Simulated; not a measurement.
# Se4Sb2Tl2, PBE: a self-consistent calculation at fixed positions

Program: an electronic-structure code (development build), plane waves with its own PAW datasets. The cell is a crystal's, with a point defect. It was generated, and needn't be a real material.

## Input

Lengths are in Å, energies in eV and positions fractional. Keys for the starting density, mixing and convergence are left out.

```yaml
crystal:
  lattice:
    - [4.276378, 0.056677, -0.141404]
    - [0.061016, 4.604846, 0.023811]
    - [-0.405944, 0.063497, 12.123894]
  atoms:
    - { symbol: Se, position: [0.002091, 0.49336, 0.269962] }
    - { symbol: Se, position: [0.495877, 0.505, 0.776094] }
    - { symbol: Se, position: [0.010293, 0.511138, 0.719949] }
    - { symbol: Sb, position: [0.516128, 0.530873, 0.2212] }
    - { symbol: Sb, position: [0.998951, 0.017464, 0.995817] }
    - { symbol: Se, position: [0.506251, 0.991326, 0.50372] }
    - { symbol: Tl, position: [0.522627, 0.498805, 0.005581] }
    - { symbol: Tl, position: [0.00166, 0.504636, 0.495151] }
kpoints:
  mp_grid: { grid: [4, 4, 2], shift: [0.0, 0.0, 0.5] }
magnetization:
  spin_polarized: false
scf:
  occupations: { method: methfessel_paxton, width: 0.0402 }
  lower_state_search: "off"
hamiltonian:
  pseudopotentials: { kind: paw }
  xc: pbe
basis:
  ecutwfc: 420
```

## Result

- Free energy: -57726.8952 eV per cell, -7215.8619 eV per atom (its zero depends on the PAW datasets)
- Energy extrapolated to zero smearing: -57726.8952 eV per cell
- Valence electrons: 120
- k-points at the start of the run: 16
- Spin: not polarised

Electrons near each atom are the smooth valence density's integral over a sphere (radii in Å: Se 1.40, Sb 1.40, Tl 1.40). The spheres may overlap, only waves up to 11 Å⁻¹ are summed, and the values aren't ionic charges.

| Atom | Electrons |
|---|---|
| Se 1 | 15.62 |
| Se 2 | 15.25 |
| Se 3 | 15.27 |
| Sb 4 | 13.60 |
| Sb 5 | 12.92 |
| Se 6 | 14.75 |
| Tl 7 | 11.38 |
| Tl 8 | 11.22 |

Long-wave Fourier components of the smooth valence density, as its integral over the cell times exp(-iG·r), in electrons:

| h k l | d, Å | Re | Im |
|---|---|---|---|
| 0 0 1 | 12.103 | -0.95 | 0.99 |
| 0 0 2 | 6.052 | -3.83 | -1.75 |
| 0 1 0 | 4.603 | -45.3 | 2.69 |
| 0 1 1 | 4.320 | -1.71 | -2.46 |
| 0 1 -1 | 4.286 | -2.35 | -1.39 |
| 1 0 0 | 4.268 | 0.11 | 1.58 |
| 1 0 -1 | 4.112 | -4.21 | 3.34 |
| 0 0 3 | 4.034 | -2.00 | -0.84 |
| 1 0 1 | 3.943 | 0.09 | -0.92 |
| 0 1 2 | 3.685 | 50.8 | -1.61 |
| 0 1 -2 | 3.643 | 48.4 | -3.92 |
| 1 0 -2 | 3.603 | -4.32 | 1.42 |
| 1 0 2 | 3.383 | -3.77 | 2.06 |
| 1 1 0 | 3.173 | -4.50 | -3.40 |

This state isn't known to be the ground state.
